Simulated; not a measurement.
# Ti3Ag, a composed functional: a self-consistent calculation at fixed positions

Program: an electronic-structure code (development build), plane waves with its own PAW datasets. The cell is a crystal's, with a point defect. It was generated, and needn't be a real material.

## Input

Lengths are in Å, energies in eV and positions fractional. Keys for the starting density, mixing and convergence are left out.

```yaml
crystal:
  lattice:
    - [4.214854, 0.001996, 0.065825]
    - [0.001996, 4.210784, 0.020291]
    - [0.062099, 0.019143, 4.071841]
  atoms:
    - { symbol: Ti, position: [0.044964, 0.541667, 0.480345] }
    - { symbol: Ag, position: [0.478956, 0.997111, 0.495322] }
    - { symbol: Ti, position: [0.957553, 0.005139, 0.981468] }
    - { symbol: Ti, position: [0.50898, 0.429959, 0.993898] }
kpoints:
  mp_grid: { grid: [3, 3, 3], shift: [0, 0, 0] }
magnetization:
  spin_polarized: false
scf:
  occupations: { method: fermi_dirac }
hamiltonian:
  pseudopotentials: { kind: paw }
  xc:
    exchange: pbe
    correlation: pbe
    exx: { coeff: 0.42, omega: 0.137 }
basis:
  ecutwfc: 420
```

## Result

The hybrid ran on the mesh above. Its free energy and density were then corrected to a 4×4×5 mesh, by adding the change that a PBE run showed between the two meshes.

- Free energy: -15090.4375 eV per cell, -3772.6094 eV per atom (its zero depends on the PAW datasets)
- Valence electrons: 55
- k-points at the start of the run: 14
- Spin: not polarised

Electrons near each atom are the smooth valence density's integral over a sphere (radii in Å: Ti 1.40, Ag 1.40). The spheres may overlap, only waves up to 11 Å⁻¹ are summed, and the values aren't ionic charges.

| Atom | Electrons |
|---|---|
| Ti 1 | 10.73 |
| Ag 2 | 18.38 |
| Ti 3 | 10.72 |
| Ti 4 | 10.73 |

Long-wave Fourier components of the smooth valence density, as its integral over the cell times exp(-iG·r), in electrons:

| h k l | d, Å | Re | Im |
|---|---|---|---|
| 1 0 0 | 4.213 | -6.75 | -1.64 |
| 0 1 0 | 4.211 | 7.38 | -1.55 |
| 0 0 1 | 4.070 | -6.18 | -0.16 |
| 1 1 0 | 2.979 | -5.16 | 6.10 |
| 1 -1 0 | 2.977 | -6.65 | -2.56 |
| 1 0 1 | 2.974 | 4.91 | 5.94 |
| 0 1 1 | 2.941 | -4.73 | -4.21 |
| 0 1 -1 | 2.913 | -5.49 | -6.25 |
| 1 0 -1 | 2.883 | 5.91 | 5.69 |
| 1 1 1 | 2.438 | 26.8 | 3.91 |
| 1 -1 1 | 2.421 | 26.7 | 1.83 |
| 1 -1 -1 | 2.386 | 26.5 | -1.82 |
| 1 1 -1 | 2.372 | 25.9 | 0.28 |
| 2 0 0 | 2.107 | 22.2 | 1.60 |

This state isn't known to be the ground state.
